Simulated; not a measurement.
# MnSn2O2H4Ge, PBE: a self-consistent calculation at fixed positions

Program: an electronic-structure code (development build), plane waves with its own PAW datasets. The cell is a crystal's, with a point defect. It was generated, and needn't be a real material.

## Input

Lengths are in Å, energies in eV and positions fractional. Keys for the starting density, mixing and convergence are left out.

```yaml
crystal:
  lattice:
    - [3.882454, 4.678584, -0.070121]
    - [3.630774, -4.466687, 0.065451]
    - [0.566517, 0.072126, -3.774208]
  atoms:
    - { symbol: Mn, position: [0.985094, 0.000723, 0.988313], spin: 4.5 }
    - { symbol: Sn, position: [0.22246, 0.242661, 0.424433] }
    - { symbol: Sn, position: [0.762686, 0.770276, 0.553968] }
    - { symbol: O, position: [0.235703, 0.763514, 0.013739] }
    - { symbol: O, position: [0.755833, 0.226424, 0.994719] }
    - { symbol: H, position: [0.409052, 0.791092, 0.886102] }
    - { symbol: H, position: [0.215057, 0.591996, 0.091326] }
    - { symbol: H, position: [0.581658, 0.211691, 0.12233] }
    - { symbol: H, position: [0.776695, 0.42486, 0.916202] }
    - { symbol: Ge, position: [0.518276, 0.000171, 0.984179] }
kpoints:
  mp_grid: { grid: [3, 3, 5], shift: [0.5, 0.0, 0.5] }
magnetization:
  spin_polarized: true
scf:
  occupations: { method: fermi_dirac }
hamiltonian:
  pseudopotentials: { kind: paw }
  xc: pbe
basis:
  ecutwfc: 420
```

## Result

- Free energy: -21429.7523 eV per cell, -2142.9752 eV per atom (its zero depends on the PAW datasets)
- Energy extrapolated to zero smearing: -21429.6909 eV per cell
- Valence electrons: 73
- k-points at the start of the run: 23
- Spin: collinear
- Total spin moment of the cell: about 2.7 μB

Electrons near each atom are the smooth valence density's integral over a sphere (radii in Å: Mn 1.40, Sn 1.40, O 0.95, H 0.66, Ge 1.40). The spheres may overlap, only waves up to 11 Å⁻¹ are summed, and the values aren't ionic charges. The spin moments are the program's own, from other spheres that don't overlap.

| Atom | Electrons | Spin moment, μB |
|---|---|---|
| Mn 1 | 14.59 | 2.60 |
| Sn 2 | 12.29 | -0.03 |
| Sn 3 | 12.40 | -0.03 |
| O 4 | 5.97 | 0.00 |
| O 5 | 5.97 | 0.00 |
| H 6 | 1.05 | 0.00 |
| H 7 | 1.00 | 0.00 |
| H 8 | 1.01 | 0.00 |
| H 9 | 0.71 | 0.00 |
| Ge 10 | 14.41 | 0.00 |

Long-wave Fourier components of the smooth valence density, as its integral over the cell times exp(-iG·r), in electrons:

| h k l | d, Å | Re | Im |
|---|---|---|---|
| 1 0 0 | 5.908 | 3.58 | 2.78 |
| 0 1 0 | 5.622 | 27.9 | -0.01 |
| 1 -1 0 | 4.566 | 10.2 | 4.35 |
| 0 0 1 | 3.773 | 16.6 | 0.43 |
| 1 1 0 | 3.711 | -7.32 | 2.71 |
| 1 0 1 | 3.397 | -9.13 | 0.95 |
| 0 1 1 | 3.278 | 13.1 | 1.57 |
| 0 1 -1 | 3.005 | 25.5 | -2.23 |
| 1 0 -1 | 2.999 | 6.17 | 2.15 |
| 2 0 0 | 2.954 | -5.15 | -2.17 |
| 1 -1 1 | 2.952 | -23.6 | -0.07 |
| 2 -1 0 | 2.868 | 21.4 | 0.34 |
| 1 -1 -1 | 2.867 | -23.0 | 1.66 |
| 1 1 1 | 2.866 | 23.3 | 2.93 |

This state isn't known to be the ground state.
